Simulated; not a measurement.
# F6ZrV, PBE with spin-orbit coupling: a self-consistent calculation at fixed positions

Program: an electronic-structure code (development build), plane waves with its own PAW datasets. The cell is strained, with displaced atoms. It was generated, and needn't be a real material.

## Input

Lengths are in Å, energies in eV and positions fractional. Keys for the starting density, mixing and convergence are left out.

```yaml
crystal:
  lattice:
    - [-0.131376, 4.218423, 4.010064]
    - [4.022976, 0.019676, 3.859012]
    - [4.126549, 4.170943, -0.083896]
  atoms:
    - { symbol: F, position: [0.274407, 0.737362, 0.229262] }
    - { symbol: F, position: [0.260694, 0.739158, 0.74994] }
    - { symbol: F, position: [0.797853, 0.261815, 0.707445] }
    - { symbol: F, position: [0.796116, 0.278375, 0.174971] }
    - { symbol: F, position: [0.269157, 0.241754, 0.748126] }
    - { symbol: F, position: [0.747942, 0.765505, 0.251776] }
    - { symbol: Zr, position: [0.017511, 0.0038, 0.975311] }
    - { symbol: V, position: [0.491778, 0.448006, 0.537931], spin: 2, spin_axis: [0.70324, 0.71081, -0.0143] }
kpoints:
  mp_grid: { grid: [4, 4, 4], shift: [0.5, 0.5, 0.5] }
magnetization:
  noncollinear: true
  spin_orbit: true
scf:
  occupations: { method: fermi_dirac }
hamiltonian:
  pseudopotentials: { kind: paw_fr }
  xc: pbe
basis:
  ecutwfc: 420
```

## Result

- Free energy: -11955.6268 eV per cell, -1494.4533 eV per atom (its zero depends on the PAW datasets)
- Energy extrapolated to zero smearing: -11955.6252 eV per cell
- Valence electrons: 67
- k-points at the start of the run: 64
- Spin: spinor wavefunctions
- Total spin moment of the cell: about (2.1, 2.1, 0.0) μB

Electrons near each atom are the smooth valence density's integral over a sphere (radii in Å: F 0.96, Zr 1.40, V 1.40). The spheres may overlap, only waves up to 11 Å⁻¹ are summed, and the values aren't ionic charges. The spin moments are the program's own, under a smooth weight round each atom that overlaps its neighbours', so an atom can show some of a neighbour's spin and they needn't add up to the total.

| Atom | Electrons | Spin moment (x, y, z), μB |
|---|---|---|
| F 1 | 6.70 | 0.05, 0.05, 0.00 |
| F 2 | 6.74 | 0.07, 0.07, 0.00 |
| F 3 | 6.74 | 0.08, 0.08, 0.00 |
| F 4 | 6.74 | 0.04, 0.04, 0.00 |
| F 5 | 6.90 | 0.24, 0.24, -0.01 |
| F 6 | 6.72 | 0.04, 0.04, 0.00 |
| Zr 7 | 10.47 | 0.07, 0.07, 0.00 |
| V 8 | 12.65 | 1.63, 1.65, -0.03 |

Long-wave Fourier components of the smooth valence density, as its integral over the cell times exp(-iG·r), in electrons:

| h k l | d, Å | Re | Im |
|---|---|---|---|
| 1 0 0 | 4.860 | -0.58 | -1.85 |
| 0 0 1 | 4.786 | 0.09 | 4.16 |
| 1 1 1 | 4.653 | -0.65 | -1.27 |
| 0 1 0 | 4.621 | -3.15 | -3.32 |
| 1 0 1 | 4.184 | 29.7 | -1.09 |
| 0 1 1 | 4.135 | 29.8 | 1.82 |
| 1 1 0 | 3.971 | 27.6 | -1.98 |
| 1 0 -1 | 2.951 | 3.01 | 1.18 |
| 1 -1 0 | 2.950 | 2.97 | 0.77 |
| 1 1 2 | 2.933 | 3.65 | -5.04 |
| 2 1 1 | 2.904 | 3.15 | 3.28 |
| 0 1 -1 | 2.857 | 0.73 | 2.81 |
| 1 2 1 | 2.785 | 1.95 | 4.94 |
| 2 0 1 | 2.538 | -4.65 | 1.01 |

This state isn't known to be the ground state.
